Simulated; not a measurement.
# Br2Cr2O2, PBE: a self-consistent calculation at fixed positions

Program: an electronic-structure code (development build), plane waves with its own PAW datasets. The cell is a crystal's, with a point defect. It was generated, and needn't be a real material.

## Input

Lengths are in Å, energies in eV and positions fractional. Keys for the starting density, mixing and convergence are left out.

```yaml
crystal:
  lattice:
    - [3.783695, -0.007936, 0.007576]
    - [-0.006639, 3.13062, 0.003476]
    - [0.016395, 0.008991, 8.149524]
  atoms:
    - { symbol: Br, position: [0.304207, 0.270299, 0.085436] }
    - { symbol: Cr, position: [0.7941, 0.719269, 0.891254] }
    - { symbol: O, position: [0.286115, 0.774797, 0.962276] }
    - { symbol: O, position: [0.70524, 0.304112, 0.038701] }
    - { symbol: Cr, position: [0.273609, 0.736729, 0.311413] }
    - { symbol: Br, position: [0.760336, 0.292851, 0.690987] }
kpoints:
  mp_grid: { grid: [5, 6, 3], shift: [0.5, 0.5, 0.0] }
magnetization:
  spin_polarized: false
scf:
  occupations: { method: fermi_dirac }
  lower_state_search: "off"
hamiltonian:
  pseudopotentials: { kind: paw }
  xc: pbe
basis:
  ecutwfc: 420
```

## Result

- Free energy: -13443.0540 eV per cell, -2240.5090 eV per atom (its zero depends on the PAW datasets)
- Energy extrapolated to zero smearing: -13442.8716 eV per cell
- Valence electrons: 54
- k-points at the start of the run: 45
- Spin: not polarised

Electrons near each atom are the smooth valence density's integral over a sphere (radii in Å: Br 1.40, Cr 1.40, O 0.95). The spheres may overlap, only waves up to 11 Å⁻¹ are summed, and the values aren't ionic charges.

| Atom | Electrons |
|---|---|
| Br 1 | 8.26 |
| Cr 2 | 14.61 |
| O 3 | 5.91 |
| O 4 | 6.07 |
| Cr 5 | 13.08 |
| Br 6 | 6.38 |

Long-wave Fourier components of the smooth valence density, as the integral over the cell of the density times exp(-iG·r), in electrons:

| h k l | d, Å | Re | Im |
|---|---|---|---|
| 0 0 1 | 8.149 | 19.4 | -1.29 |
| 0 0 2 | 4.075 | 1.79 | 11.9 |
| 1 0 0 | 3.784 | -2.10 | 0.06 |
| 1 0 1 | 3.437 | -18.8 | 11.2 |
| 1 0 -1 | 3.426 | 17.6 | 3.19 |
| 0 1 0 | 3.131 | -4.68 | 13.4 |
| 0 1 1 | 2.925 | 0.01 | 2.25 |
| 0 1 -1 | 2.920 | -3.77 | 3.11 |
| 1 0 2 | 2.778 | 0.23 | 7.40 |
| 1 0 -2 | 2.767 | -1.80 | 3.21 |
| 0 0 3 | 2.716 | 12.0 | 8.22 |
| 0 1 2 | 2.485 | -19.8 | -4.20 |
| 0 1 -2 | 2.480 | 19.4 | -2.98 |
| 1 -1 0 | 2.417 | -7.56 | -4.35 |

This state isn't known to be the ground state. Spin polarisation was switched off, and a magnetic state may lie much lower.
